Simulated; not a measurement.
# NaPb3, a composed functional: a self-consistent calculation at fixed positions

Program: an electronic-structure code (development build), plane waves with its own PAW datasets. The cell matches entry 1539524 of the Crystallography Open Database, at 0.999 times its volume per atom.

## Input

Lengths are in Å, energies in eV and positions fractional. Keys for the starting density, mixing and convergence are left out.

```yaml
crystal:
  lattice:
    - [4.882399, 0.0, 0.0]
    - [0.0, 4.882399, 0.0]
    - [0.0, 0.0, 4.882399]
  atoms:
    - { symbol: Na, position: [0.0, 0.0, 0.0] }
    - { symbol: Pb, position: [0.0, 0.5, 0.5] }
    - { symbol: Pb, position: [0.5, 0.0, 0.5] }
    - { symbol: Pb, position: [0.5, 0.5, 0.0] }
kpoints:
  mp_grid: { grid: [2, 2, 2], shift: [0, 0, 0] }
magnetization:
  spin_polarized: false
scf:
  occupations: { method: fermi_dirac, width: 0.0416 }
hamiltonian:
  pseudopotentials: { kind: paw }
  xc:
    exchange: hjs_pbesol
    correlation: pbesol
    exx: { coeff: 0.154, omega: 0.256 }
basis:
  ecutwfc: 420
```

## Result

The hybrid ran on the mesh above. Its free energy and density were then corrected to a 4×4×4 mesh, by adding the change that a PBEsol run showed between the two meshes.

- Free energy: -36821.3733 eV per cell, -9205.3433 eV per atom (its zero depends on the PAW datasets)
- Valence electrons: 51
- k-points at the start of the run: 4
- Spin: not polarised

Electrons near each atom are the smooth valence density's integral over a sphere (radii in Å: Na 1.40, Pb 1.40). The spheres may overlap, only waves up to 11 Å⁻¹ are summed, and the values aren't ionic charges.

| Atom | Electrons |
|---|---|
| Na 1 | 8.28 |
| Pb 2 | 11.98 |
| Pb 3 | 11.98 |
| Pb 4 | 11.98 |

Long-wave Fourier components of the smooth valence density, as its integral over the cell times exp(-iG·r), in electrons:

| h k l | d, Å | Re | Im |
|---|---|---|---|
| 0 0 1 | 4.882 | -2.96 | 0.00 |
| 0 1 0 | 4.882 | -2.96 | 0.00 |
| 1 0 0 | 4.882 | -2.96 | 0.00 |
| 0 1 1 | 3.452 | -1.56 | 0.00 |
| 0 1 -1 | 3.452 | -1.56 | 0.00 |
| 1 0 1 | 3.452 | -1.56 | 0.00 |
| 1 0 -1 | 3.452 | -1.56 | 0.00 |
| 1 1 0 | 3.452 | -1.56 | 0.00 |
| 1 -1 0 | 3.452 | -1.56 | 0.00 |
| 1 1 1 | 2.819 | 27.4 | 0.00 |
| 1 1 -1 | 2.819 | 27.4 | 0.00 |
| 1 -1 1 | 2.819 | 27.4 | 0.00 |
| 1 -1 -1 | 2.819 | 27.4 | 0.00 |
| 0 0 2 | 2.441 | 23.5 | 0.00 |

This state isn't known to be the ground state.
